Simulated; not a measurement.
# S8Au4Tl2Nb2, r2SCAN: a self-consistent calculation at fixed positions

Program: an electronic-structure code (development build), plane waves with its own PAW datasets. The cell is a known structure type with other elements put in, at an estimated volume. It was generated, and needn't be a real material.

## Input

Lengths are in Å, energies in eV and positions fractional. Keys for the starting density, mixing and convergence are left out.

```yaml
crystal:
  lattice:
    - [5.683582, 0.0, 0.0]
    - [2.841791, -9.309014, 0.0]
    - [0.0, 0.0, -7.601778]
  atoms:
    - { symbol: S, position: [0.862, 0.78, 0.0018] }
    - { symbol: S, position: [0.862, 0.78, 0.4982] }
    - { symbol: S, position: [0.642, 0.22, 0.9982] }
    - { symbol: S, position: [0.642, 0.22, 0.5018] }
    - { symbol: S, position: [0.458, 0.588, 0.75] }
    - { symbol: S, position: [0.046, 0.412, 0.25] }
    - { symbol: S, position: [0.269, 0.992, 0.75] }
    - { symbol: S, position: [0.261, 0.008, 0.25] }
    - { symbol: Au, position: [0.1096, 0.7828, 0.75] }
    - { symbol: Au, position: [0.8924, 0.2172, 0.25] }
    - { symbol: Au, position: [0.534, 0.0, 0.0] }
    - { symbol: Au, position: [0.534, 0.0, 0.5] }
    - { symbol: Tl, position: [0.0762, 0.3636, 0.75] }
    - { symbol: Tl, position: [0.4398, 0.6364, 0.25] }
    - { symbol: Nb, position: [0.6124, 0.7732, 0.75] }
    - { symbol: Nb, position: [0.3856, 0.2268, 0.25] }
kpoints:
  mp_grid: { grid: [4, 2, 3], shift: [0.5, 0.0, 0.0] }
magnetization:
  spin_polarized: false
scf:
  occupations: { method: fermi_dirac }
  lower_state_search: "off"
hamiltonian:
  pseudopotentials: { kind: paw }
  xc: r2scan
basis:
  ecutwfc: 500
```

## Result

- Free energy: -91952.0140 eV per cell, -5747.0009 eV per atom (its zero depends on the PAW datasets)
- Energy extrapolated to zero smearing: -91952.0135 eV per cell
- Valence electrons: 176
- k-points at the start of the run: 8
- Spin: not polarised

Electrons near each atom are the smooth valence density's integral over a sphere (radii in Å: S 1.32, Au 1.40, Tl 1.40, Nb 1.40). The spheres may overlap, only waves up to 11 Å⁻¹ are summed, and the values aren't ionic charges.

| Atom | Electrons |
|---|---|
| S 1 | 5.48 |
| S 2 | 5.48 |
| S 3 | 5.48 |
| S 4 | 5.48 |
| S 5 | 5.54 |
| S 6 | 5.55 |
| S 7 | 5.50 |
| S 8 | 5.50 |
| Au 9 | 18.19 |
| Au 10 | 18.19 |
| Au 11 | 18.12 |
| Au 12 | 18.12 |
| Tl 13 | 11.07 |
| Tl 14 | 11.07 |
| Nb 15 | 11.62 |
| Nb 16 | 11.62 |

Long-wave Fourier components of the smooth valence density, as its integral over the cell times exp(-iG·r), in electrons:

| h k l | d, Å | Re | Im |
|---|---|---|---|
| 0 1 0 | 9.309 | 36.9 | 0.00 |
| 0 1 1 | 5.888 | -42.7 | 0.00 |
| 0 1 -1 | 5.888 | 42.7 | 0.00 |
| 1 0 0 | 5.436 | -23.2 | 0.71 |
| 1 1 0 | 5.436 | -23.2 | 0.71 |
| 0 2 0 | 4.654 | -21.9 | 0.00 |
| 1 0 1 | 4.422 | 7.49 | 8.36 |
| 1 0 -1 | 4.422 | -7.49 | -8.36 |
| 1 1 1 | 4.422 | -7.49 | -8.36 |
| 1 1 -1 | 4.422 | 7.49 | 8.36 |
| 1 2 0 | 4.191 | -32.1 | 14.1 |
| 1 -1 0 | 4.191 | -32.1 | 14.1 |
| 0 2 1 | 3.970 | -27.5 | 0.00 |
| 0 2 -1 | 3.970 | 27.5 | 0.00 |

This state isn't known to be the ground state.
